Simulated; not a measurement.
# O4H8, a composed functional: a self-consistent calculation at fixed positions

Program: an electronic-structure code (development build), plane waves with its own PAW datasets. The cell is strained, with displaced atoms. It was generated, and needn't be a real material.

## Input

Lengths are in Å, energies in eV and positions fractional. Keys for the starting density, mixing and convergence are left out.

```yaml
crystal:
  lattice:
    - [-0.134521, 4.571971, -0.024372]
    - [4.286409, -0.134521, 0.168193]
    - [1.954732, 2.23629, -3.140766]
  atoms:
    - { symbol: O, position: [0.370909, 0.111269, 0.778576] }
    - { symbol: O, position: [0.125216, 0.368602, 0.2638] }
    - { symbol: O, position: [0.628214, 0.886714, 0.223211] }
    - { symbol: O, position: [0.892972, 0.627749, 0.721317] }
    - { symbol: H, position: [0.632064, 0.188418, 0.598671] }
    - { symbol: H, position: [0.197792, 0.269457, 0.09432] }
    - { symbol: H, position: [0.270705, 0.214117, 0.589534] }
    - { symbol: H, position: [0.191491, 0.617461, 0.092982] }
    - { symbol: H, position: [0.371266, 0.797565, 0.412964] }
    - { symbol: H, position: [0.806745, 0.367227, 0.89244] }
    - { symbol: H, position: [0.719894, 0.798478, 0.402548] }
    - { symbol: H, position: [0.806436, 0.732138, 0.899811] }
kpoints:
  mp_grid: { grid: [5, 5, 6], shift: [0.5, 0.5, 0.0] }
magnetization:
  spin_polarized: false
scf:
  occupations: { method: fermi_dirac, width: 0.0704 }
  lower_state_search: "off"
hamiltonian:
  pseudopotentials: { kind: paw }
  xc: { exchange: { rpw86: 0.62, rpbe: 0.38 }, correlation: pbe }
basis:
  ecutwfc: 420
```

## Result

- Free energy: -2415.4971 eV per cell, -201.2914 eV per atom (its zero depends on the PAW datasets)
- Energy extrapolated to zero smearing: -2415.4971 eV per cell
- Valence electrons: 32
- k-points at the start of the run: 76
- Spin: not polarised

Electrons near each atom are the smooth valence density's integral over a sphere (radii in Å: O 0.95, H 0.66). The spheres may overlap, only waves up to 11 Å⁻¹ are summed, and the values aren't ionic charges.

| Atom | Electrons |
|---|---|
| O 1 | 5.96 |
| O 2 | 6.12 |
| O 3 | 6.03 |
| O 4 | 6.05 |
| H 5 | 1.05 |
| H 6 | 1.21 |
| H 7 | 0.80 |
| H 8 | 1.16 |
| H 9 | 1.10 |
| H 10 | 1.07 |
| H 11 | 0.94 |
| H 12 | 1.07 |

Long-wave Fourier components of the smooth valence density, as the integral over the cell of the density times exp(-iG·r), in electrons:

| h k l | d, Å | Re | Im |
|---|---|---|---|
| 1 0 1 | 3.732 | -1.30 | 0.07 |
| 1 0 0 | 3.706 | 0.31 | -0.45 |
| 0 1 0 | 3.687 | 0.39 | -0.06 |
| 0 1 1 | 3.436 | 1.00 | -0.39 |
| 1 -1 0 | 3.217 | -0.82 | 0.17 |
| 0 0 1 | 3.205 | 0.34 | -0.03 |
| 1 1 1 | 3.029 | -0.26 | 0.11 |
| 1 -1 1 | 2.345 | 15.5 | -0.34 |
| 2 0 1 | 2.283 | -15.1 | 0.46 |
| 1 1 0 | 2.258 | -15.1 | 0.31 |
| 1 -1 -1 | 2.203 | -14.5 | 0.80 |
| 1 1 2 | 2.149 | 13.9 | 0.35 |
| 0 2 1 | 2.136 | 13.9 | 0.46 |
| 2 -1 1 | 1.992 | -0.33 | -0.19 |

This state isn't known to be the ground state.
